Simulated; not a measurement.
# La3Co3O9, revPBE: a self-consistent calculation at fixed positions

Program: an electronic-structure code (development build), plane waves with its own PAW datasets. The cell is a slab in vacuum. It was generated, and needn't be a real material.

## Input

Lengths are in Å, energies in eV and positions fractional. Keys for the starting density, mixing and convergence are left out.

```yaml
crystal:
  lattice:
    - [3.890896, 0.0, 0.0]
    - [0.002301, -3.933646, 0.0]
    - [0.0, 0.0, 24.197157]
  atoms:
    - { symbol: La, position: [0.021735, 0.971647, 0.117891] }
    - { symbol: La, position: [0.957779, 0.036022, 0.282408] }
    - { symbol: La, position: [0.946956, 0.010155, 0.444715] }
    - { symbol: Co, position: [0.517279, 0.515477, 0.03893], spin: 3.0 }
    - { symbol: Co, position: [0.528895, 0.577972, 0.1943], spin: 3.0 }
    - { symbol: Co, position: [0.55647, 0.470009, 0.368299], spin: -3.0 }
    - { symbol: O, position: [0.479008, 0.532284, 0.127385] }
    - { symbol: O, position: [0.486882, 0.515598, 0.282945] }
    - { symbol: O, position: [0.483356, 0.518888, 0.447989] }
    - { symbol: O, position: [0.514496, 0.017602, 0.040099] }
    - { symbol: O, position: [0.583041, 0.00514, 0.204993] }
    - { symbol: O, position: [0.532086, 0.011095, 0.362071] }
    - { symbol: O, position: [0.041559, 0.471424, 0.039397] }
    - { symbol: O, position: [0.005761, 0.392229, 0.201767] }
    - { symbol: O, position: [0.999643, 0.465135, 0.376527] }
kpoints:
  mp_grid: { grid: [5, 5, 1], shift: [0.5, 0.5, 0.0] }
magnetization:
  spin_polarized: true
scf:
  occupations: { method: fermi_dirac }
hamiltonian:
  pseudopotentials: { kind: paw }
  xc: revpbe
basis:
  ecutwfc: 420
```

## Result

- Free energy: -39282.9584 eV per cell, -2618.8639 eV per atom (its zero depends on the PAW datasets)
- Energy extrapolated to zero smearing: -39282.8318 eV per cell
- Valence electrons: 138
- k-points at the start of the run: 13
- Spin: collinear
- Total spin moment of the cell: about 3.2 μB

Electrons near each atom are the smooth valence density's integral over a sphere (radii in Å: La 1.40, Co 1.39, O 0.95). The spheres may overlap, only waves up to 11 Å⁻¹ are summed, and the values aren't ionic charges. The spin moments are the program's own, from other spheres that don't overlap.

| Atom | Electrons | Spin moment, μB |
|---|---|---|
| La 1 | 8.14 | 0.00 |
| La 2 | 8.17 | 0.00 |
| La 3 | 8.15 | 0.00 |
| Co 4 | 16.85 | 2.23 |
| Co 5 | 18.22 | 0.28 |
| Co 6 | 17.78 | -0.27 |
| O 7 | 5.80 | 0.09 |
| O 8 | 5.60 | 0.01 |
| O 9 | 5.58 | 0.01 |
| O 10 | 5.58 | 0.24 |
| O 11 | 5.73 | 0.01 |
| O 12 | 5.68 | 0.00 |
| O 13 | 5.59 | 0.26 |
| O 14 | 5.61 | 0.00 |
| O 15 | 5.73 | 0.01 |

Long-wave Fourier components of the smooth valence density, as its integral over the cell times exp(-iG·r), in electrons:

| h k l | d, Å | Re | Im |
|---|---|---|---|
| 0 0 1 | 24.197 | 10.6 | -89.2 |
| 0 0 2 | 12.099 | -1.30 | -1.76 |
| 0 0 3 | 8.066 | 10.3 | -32.2 |
| 0 0 4 | 6.049 | -5.82 | 1.55 |
| 0 0 5 | 4.839 | 29.3 | -12.7 |
| 0 0 6 | 4.033 | 6.97 | -38.2 |
| 0 1 0 | 3.934 | -36.6 | 0.46 |
| 1 0 0 | 3.891 | -38.4 | 12.4 |
| 0 1 1 | 3.883 | -6.79 | 27.6 |
| 0 1 -1 | 3.883 | -8.06 | -17.0 |
| 1 0 1 | 3.841 | 0.81 | 20.2 |
| 1 0 -1 | 3.841 | -18.4 | -28.9 |
| 0 1 2 | 3.741 | 5.35 | -0.72 |
| 0 1 -2 | 3.741 | -11.4 | -1.46 |

This state isn't known to be the ground state.
